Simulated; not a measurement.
# P4Pd4Sr2, LDA: a self-consistent calculation at fixed positions

Program: an electronic-structure code (development build), plane waves with its own PAW datasets. The cell is a slab in vacuum. It was generated, and needn't be a real material.

## Input

Lengths are in Å, energies in eV and positions fractional. Keys for the starting density, mixing and convergence are left out.

```yaml
crystal:
  lattice:
    - [5.704112, 0.0, 0.0]
    - [1.584157, -3.930281, 0.0]
    - [0.0, 0.0, 23.77288571]
  atoms:
    - { symbol: P, position: [0.391295, 0.306269, 0.42127074] }
    - { symbol: P, position: [0.716064, 0.130254, 0.58160845] }
    - { symbol: P, position: [0.015368, 0.485046, 0.45883491] }
    - { symbol: P, position: [0.332533, 0.323577, 0.6212782] }
    - { symbol: Pd, position: [0.783061, 0.104026, 0.47900818] }
    - { symbol: Pd, position: [0.09407, 0.951557, 0.6424498] }
    - { symbol: Pd, position: [0.624303, 0.680443, 0.39737726] }
    - { symbol: Pd, position: [0.951054, 0.518989, 0.56092607] }
    - { symbol: Sr, position: [0.033302, 0.981674, 0.3575502] }
    - { symbol: Sr, position: [0.358595, 0.81462, 0.51918185] }
kpoints:
  mp_grid: { grid: [4, 5, 1], shift: [0.5, 0.5, 0.0] }
magnetization:
  spin_polarized: false
scf:
  occupations: { method: fermi_dirac }
  lower_state_search: "off"
hamiltonian:
  pseudopotentials: { kind: paw }
  xc: lda
efield:
  axis: 3
  dipole_correction: true
  amplitude: 0.103
basis:
  ecutwfc: 420
```

## Result

- Free energy: -37175.9115 eV per cell, -3717.5911 eV per atom (its zero depends on the PAW datasets)
- Energy extrapolated to zero smearing: -37175.8226 eV per cell
- Valence electrons: 112
- k-points at the start of the run: 10
- Spin: not polarised

Electrons near each atom are the smooth valence density's integral over a sphere (radii in Å: P 1.39, Pd 1.40, Sr 1.40). The spheres may overlap, only waves up to 11 Å⁻¹ are summed, and the values aren't ionic charges.

| Atom | Electrons |
|---|---|
| P 1 | 4.73 |
| P 2 | 4.70 |
| P 3 | 4.85 |
| P 4 | 4.53 |
| Pd 5 | 17.48 |
| Pd 6 | 17.19 |
| Pd 7 | 17.34 |
| Pd 8 | 17.43 |
| Sr 9 | 8.04 |
| Sr 10 | 8.15 |

Long-wave Fourier components of the smooth valence density, as its integral over the cell times exp(-iG·r), in electrons:

| h k l | d, Å | Re | Im |
|---|---|---|---|
| 0 0 1 | 23.773 | -92.6 | 3.27 |
| 0 0 2 | 11.886 | 46.9 | -3.29 |
| 0 0 3 | 7.924 | -2.46 | -0.13 |
| 0 0 4 | 5.943 | -19.0 | 3.59 |
| 1 0 0 | 5.290 | 20.3 | 12.7 |
| 1 0 1 | 5.164 | -2.52 | 0.00 |
| 1 0 -1 | 5.164 | -27.1 | -28.9 |
| 1 0 2 | 4.833 | -14.1 | -4.93 |
| 1 0 -2 | 4.833 | 20.2 | 39.5 |
| 0 0 5 | 4.755 | 14.8 | -3.04 |
| 1 0 3 | 4.400 | 17.9 | 4.17 |
| 1 0 -3 | 4.400 | -7.45 | -36.8 |
| 0 0 6 | 3.962 | 1.13 | -2.04 |
| 1 0 4 | 3.952 | -7.36 | -2.47 |

This state isn't known to be the ground state.
